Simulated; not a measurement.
# O6Cr2, PBE: a self-consistent calculation at fixed positions

Program: an electronic-structure code (development build), plane waves with its own PAW datasets. The cell is strained, with displaced atoms. It was generated, and needn't be a real material.

## Input

Lengths are in Å, energies in eV and positions fractional. Keys for the starting density, mixing and convergence are left out.

```yaml
crystal:
  lattice:
    - [2.39678194, 4.28476829, -0.00217229]
    - [2.39949539, -4.2862869, 0.00519956]
    - [-0.00363033, 0.00494759, -5.73293309]
  atoms:
    - { symbol: O, position: [0.13584925, 0.44961489, 0.75623828] }
    - { symbol: O, position: [0.45560999, 0.13525178, 0.24613405] }
    - { symbol: Cr, position: [0.89788682, 0.09878486, 0.74606808], spin: 3.0 }
    - { symbol: Cr, position: [0.11224931, 0.89951971, 0.24314721], spin: 3.0 }
    - { symbol: O, position: [0.87624945, 0.87490988, 0.00020452] }
    - { symbol: O, position: [0.88876669, 0.89508522, 0.50939031] }
    - { symbol: O, position: [0.6690341, 0.20376913, 0.74620975] }
    - { symbol: O, position: [0.19370308, 0.65450119, 0.24976934] }
kpoints:
  mp_grid: { grid: [4, 4, 3], shift: [0.5, 0.0, 0.0] }
magnetization:
  spin_polarized: true
scf:
  occupations: { method: gaussian, width: 0.1442 }
hamiltonian:
  pseudopotentials: { kind: paw }
  xc: pbe
basis:
  ecutwfc: 420
```

## Result

- Free energy: -10154.0440 eV per cell, -1269.2555 eV per atom (its zero depends on the PAW datasets)
- Energy extrapolated to zero smearing: -10154.0440 eV per cell
- Valence electrons: 64
- k-points at the start of the run: 24
- Spin: collinear, with every site's spin moment under 0.01 μB

Electrons near each atom are the smooth valence density's integral over a sphere (radii in Å: O 0.95, Cr 1.40). The spheres may overlap, only waves up to 11 Å⁻¹ are summed, and the values aren't ionic charges.

| Atom | Electrons |
|---|---|
| O 1 | 5.84 |
| O 2 | 5.90 |
| Cr 3 | 17.83 |
| Cr 4 | 17.51 |
| O 5 | 5.71 |
| O 6 | 5.76 |
| O 7 | 5.92 |
| O 8 | 5.92 |

Long-wave Fourier components of the smooth valence density, as its integral over the cell times exp(-iG·r), in electrons:

| h k l | d, Å | Re | Im |
|---|---|---|---|
| 0 0 1 | 5.733 | 0.46 | 0.39 |
| 1 -1 0 | 4.285 | 2.02 | 0.20 |
| 0 1 0 | 4.187 | 22.4 | 0.80 |
| 1 0 0 | 4.184 | 22.3 | 0.84 |
| 1 -1 1 | 3.435 | -25.5 | 0.33 |
| 1 -1 -1 | 3.430 | 25.6 | -1.93 |
| 0 1 -1 | 3.384 | -18.1 | 4.15 |
| 1 0 -1 | 3.380 | 18.7 | -4.74 |
| 1 0 1 | 3.379 | -18.7 | 3.92 |
| 0 1 1 | 3.378 | 17.3 | -2.51 |
| 0 0 2 | 2.866 | -26.3 | -1.86 |
| 1 -2 0 | 2.455 | 4.40 | -13.1 |
| 2 -1 0 | 2.454 | 3.52 | 13.6 |
| 1 1 0 | 2.398 | 14.9 | 16.5 |

This state isn't known to be the ground state.
